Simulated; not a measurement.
# Ni2N6C2H4, r2SCAN: a self-consistent calculation at fixed positions

Program: an electronic-structure code (development build), plane waves with its own PAW datasets. The cell is a slab in vacuum. It was generated, and needn't be a real material.

## Input

Lengths are in Å, energies in eV and positions fractional. Keys for the starting density, mixing and convergence are left out.

```yaml
crystal:
  lattice:
    - [3.217478, 0.0, 0.0]
    - [-1.452225, -7.087431, 0.0]
    - [0.0, 0.0, 21.829406]
  atoms:
    - { symbol: Ni, position: [0.507752, 0.505415, 0.45757908] }
    - { symbol: Ni, position: [0.500763, 0.490411, 0.59262928] }
    - { symbol: "N", position: [0.124343, 0.436139, 0.52587037] }
    - { symbol: "N", position: [0.91359, 0.555824, 0.39073446] }
    - { symbol: "N", position: [0.441182, 0.233921, 0.44020692] }
    - { symbol: "N", position: [0.580148, 0.767743, 0.57643627] }
    - { symbol: "N", position: [0.581789, 0.774206, 0.47426989] }
    - { symbol: "N", position: [0.433579, 0.226151, 0.61061698] }
    - { symbol: C, position: [0.432824, 0.151633, 0.39011198] }
    - { symbol: C, position: [0.603288, 0.840452, 0.52626948] }
    - { symbol: H, position: [0.391633, 0.998926, 0.39143571] }
    - { symbol: H, position: [0.613442, 0.001932, 0.52605737] }
    - { symbol: H, position: [0.063216, 0.313804, 0.52760187] }
    - { symbol: H, position: [0.965654, 0.683711, 0.38938302] }
kpoints:
  mp_grid: { grid: [6, 3, 1], shift: [0.5, 0.5, 0.0] }
magnetization:
  spin_polarized: false
scf:
  occupations: { method: cold, width: 0.0166 }
  lower_state_search: "off"
hamiltonian:
  pseudopotentials: { kind: paw }
  xc: r2scan
efield:
  axis: 3
  dipole_correction: true
  amplitude: 0.251
basis:
  ecutwfc: 500
```

## Result

- Free energy: -14549.9792 eV per cell, -1039.2842 eV per atom (its zero depends on the PAW datasets)
- Energy extrapolated to zero smearing: -14549.9793 eV per cell
- Valence electrons: 78
- k-points at the start of the run: 9
- Spin: not polarised

Electrons near each atom are the smooth valence density's integral over a sphere (radii in Å: Ni 1.38, N 1.02, C 1.06, H 0.66). The spheres may overlap, only waves up to 11 Å⁻¹ are summed, and the values aren't ionic charges.

| Atom | Electrons |
|---|---|
| Ni 1 | 18.03 |
| Ni 2 | 17.76 |
| N 3 | 5.12 |
| N 4 | 4.87 |
| N 5 | 5.11 |
| N 6 | 5.20 |
| N 7 | 5.21 |
| N 8 | 4.25 |
| C 9 | 4.46 |
| C 10 | 5.62 |
| H 11 | 0.80 |
| H 12 | 0.77 |
| H 13 | 1.31 |
| H 14 | 1.21 |

Long-wave Fourier components of the smooth valence density, as its integral over the cell times exp(-iG·r), in electrons:

| h k l | d, Å | Re | Im |
|---|---|---|---|
| 0 0 1 | 21.829 | -69.0 | 2.81 |
| 0 0 2 | 10.915 | 45.8 | -4.10 |
| 0 0 3 | 7.277 | -17.4 | 2.74 |
| 0 1 0 | 7.087 | -35.0 | -0.53 |
| 0 1 1 | 6.741 | 31.5 | -3.84 |
| 0 1 -1 | 6.741 | 31.1 | 2.76 |
| 0 1 2 | 5.944 | -21.1 | 7.85 |
| 0 1 -2 | 5.944 | -21.7 | -1.63 |
| 0 0 4 | 5.457 | -6.40 | 1.56 |
| 0 1 3 | 5.077 | 7.11 | -8.77 |
| 0 1 -3 | 5.077 | 10.2 | -2.52 |
| 0 0 5 | 4.366 | 19.1 | -8.03 |
| 0 1 4 | 4.324 | 6.07 | 5.14 |
| 0 1 -4 | 4.324 | 0.06 | 8.27 |

This state isn't known to be the ground state.
